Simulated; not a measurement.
# S6PdTa2, PBE: a self-consistent calculation at fixed positions

Program: an electronic-structure code (development build), plane waves with its own PAW datasets. The cell is strained, with displaced atoms. It was generated, and needn't be a real material.

## Input

Lengths are in Å, energies in eV and positions fractional. Keys for the starting density, mixing and convergence are left out.

```yaml
crystal:
  lattice:
    - [0.056463, 3.174724, -0.101818]
    - [5.896119, -1.485661, 0.192521]
    - [-1.768545, 1.839854, -9.078768]
  atoms:
    - { symbol: S, position: [0.998243, 0.83125, 0.752964] }
    - { symbol: S, position: [0.925909, 0.223945, 0.241538] }
    - { symbol: Pd, position: [0.014303, 0.000343, 0.97467] }
    - { symbol: S, position: [0.744321, 0.685025, 0.122448] }
    - { symbol: S, position: [0.247094, 0.354143, 0.902216] }
    - { symbol: Ta, position: [0.321354, 0.906704, 0.299872] }
    - { symbol: Ta, position: [0.680883, 0.081404, 0.713629] }
    - { symbol: S, position: [0.308921, 0.221064, 0.559501] }
    - { symbol: S, position: [0.652802, 0.749054, 0.460212] }
kpoints:
  mp_grid: { grid: [6, 3, 2], shift: [0.5, 0.5, 0.0] }
magnetization:
  spin_polarized: false
scf:
  occupations: { method: fermi_dirac }
  lower_state_search: "off"
hamiltonian:
  pseudopotentials: { kind: paw }
  xc: pbe
basis:
  ecutwfc: 420
```

## Result

- Free energy: -32254.6988 eV per cell, -3583.8554 eV per atom (its zero depends on the PAW datasets)
- Energy extrapolated to zero smearing: -32254.6888 eV per cell
- Valence electrons: 80
- k-points at the start of the run: 18
- Spin: not polarised

Electrons near each atom are the smooth valence density's integral over a sphere (radii in Å: S 1.32, Pd 1.40, Ta 1.40). The spheres may overlap, only waves up to 11 Å⁻¹ are summed, and the values aren't ionic charges.

| Atom | Electrons |
|---|---|
| S 1 | 6.04 |
| S 2 | 5.27 |
| Pd 3 | 17.61 |
| S 4 | 5.47 |
| S 5 | 5.35 |
| Ta 6 | 11.31 |
| Ta 7 | 11.69 |
| S 8 | 5.52 |
| S 9 | 5.41 |

Long-wave Fourier components of the smooth valence density, as its integral over the cell times exp(-iG·r), in electrons:

| h k l | d, Å | Re | Im |
|---|---|---|---|
| 0 0 1 | 8.968 | 8.82 | 2.98 |
| 0 1 0 | 5.778 | 32.8 | 0.69 |
| 0 1 -1 | 5.433 | -3.13 | -5.57 |
| 0 0 2 | 4.484 | -1.98 | 4.53 |
| 0 1 1 | 4.433 | 14.9 | 3.27 |
| 0 1 -2 | 3.994 | 1.14 | -4.08 |
| 0 1 2 | 3.216 | -3.59 | 3.64 |
| 1 0 1 | 3.050 | 10.3 | 1.82 |
| 1 0 0 | 3.046 | 8.48 | 0.00 |
| 1 -1 1 | 3.037 | 11.0 | 3.62 |
| 0 0 3 | 2.989 | 13.6 | 5.21 |
| 0 2 -1 | 2.946 | 6.81 | -3.52 |
| 0 1 -3 | 2.932 | 10.8 | -3.69 |
| 1 -1 0 | 2.921 | 9.80 | 0.49 |

This state isn't known to be the ground state.
